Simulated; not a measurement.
# Pt8Ga4, PBE: a self-consistent calculation at fixed positions

Program: an electronic-structure code (development build), plane waves with its own PAW datasets. The cell is a known structure type with other elements put in, then strained and with its atoms displaced. It was generated, and needn't be a real material.

## Input

Lengths are in Å, energies in eV and positions fractional. Keys for the starting density, mixing and convergence are left out.

```yaml
crystal:
  lattice:
    - [5.666016, -0.002275, 0.008505]
    - [-0.001683, 4.201527, 0.001585]
    - [0.012099, 0.003048, 8.040348]
  atoms:
    - { symbol: Pt, position: [0.054671, 0.282342, 0.220453] }
    - { symbol: Pt, position: [0.465541, 0.723867, 0.716304] }
    - { symbol: Pt, position: [0.493606, 0.277177, 0.297264] }
    - { symbol: Pt, position: [0.939124, 0.728498, 0.788358] }
    - { symbol: Pt, position: [0.184105, 0.22863, 0.55378] }
    - { symbol: Pt, position: [0.346545, 0.728509, 0.08175] }
    - { symbol: Pt, position: [0.699889, 0.226796, 0.943918] }
    - { symbol: Pt, position: [0.82648, 0.784411, 0.430623] }
    - { symbol: Ga, position: [0.710436, 0.252527, 0.60553] }
    - { symbol: Ga, position: [0.762514, 0.765547, 0.121765] }
    - { symbol: Ga, position: [0.215154, 0.237309, 0.910475] }
    - { symbol: Ga, position: [0.245854, 0.751358, 0.398039] }
kpoints:
  mp_grid: { grid: [3, 4, 3], shift: [0.5, 0.5, 0.5] }
magnetization:
  spin_polarized: false
scf:
  occupations: { method: fermi_dirac }
  lower_state_search: "off"
hamiltonian:
  pseudopotentials: { kind: paw }
  xc: pbe
basis:
  ecutwfc: 420
```

## Result

- Free energy: -115320.8685 eV per cell, -9610.0724 eV per atom (its zero depends on the PAW datasets)
- Energy extrapolated to zero smearing: -115320.7758 eV per cell
- Valence electrons: 196
- k-points at the start of the run: 18
- Spin: not polarised

Electrons near each atom are the smooth valence density's integral over a sphere (radii in Å: Pt 1.40, Ga 1.40). The spheres may overlap, only waves up to 11 Å⁻¹ are summed, and the values aren't ionic charges.

| Atom | Electrons |
|---|---|
| Pt 1 | 17.03 |
| Pt 2 | 16.87 |
| Pt 3 | 17.05 |
| Pt 4 | 16.86 |
| Pt 5 | 17.06 |
| Pt 6 | 17.10 |
| Pt 7 | 16.98 |
| Pt 8 | 17.06 |
| Ga 9 | 12.20 |
| Ga 10 | 12.41 |
| Ga 11 | 12.06 |
| Ga 12 | 12.59 |

Long-wave Fourier components of the smooth valence density, as its integral over the cell times exp(-iG·r), in electrons:

| h k l | d, Å | Re | Im |
|---|---|---|---|
| 0 0 1 | 8.040 | -2.28 | -5.50 |
| 1 0 0 | 5.666 | -1.02 | -1.93 |
| 1 0 1 | 4.638 | -13.6 | 4.01 |
| 1 0 -1 | 4.625 | 2.62 | 3.78 |
| 0 1 0 | 4.202 | -2.49 | 0.04 |
| 0 0 2 | 4.020 | -1.09 | 1.31 |
| 0 1 1 | 3.725 | -6.85 | 1.55 |
| 0 1 -1 | 3.723 | 2.34 | -1.24 |
| 1 -1 0 | 3.376 | 9.20 | 5.45 |
| 1 1 0 | 3.374 | -3.84 | 3.52 |
| 1 0 2 | 3.283 | 2.99 | 7.64 |
| 1 0 -2 | 3.274 | 0.18 | -7.20 |
| 1 -1 1 | 3.114 | -5.52 | 4.36 |
| 1 1 1 | 3.114 | 6.79 | -0.57 |

This state isn't known to be the ground state.
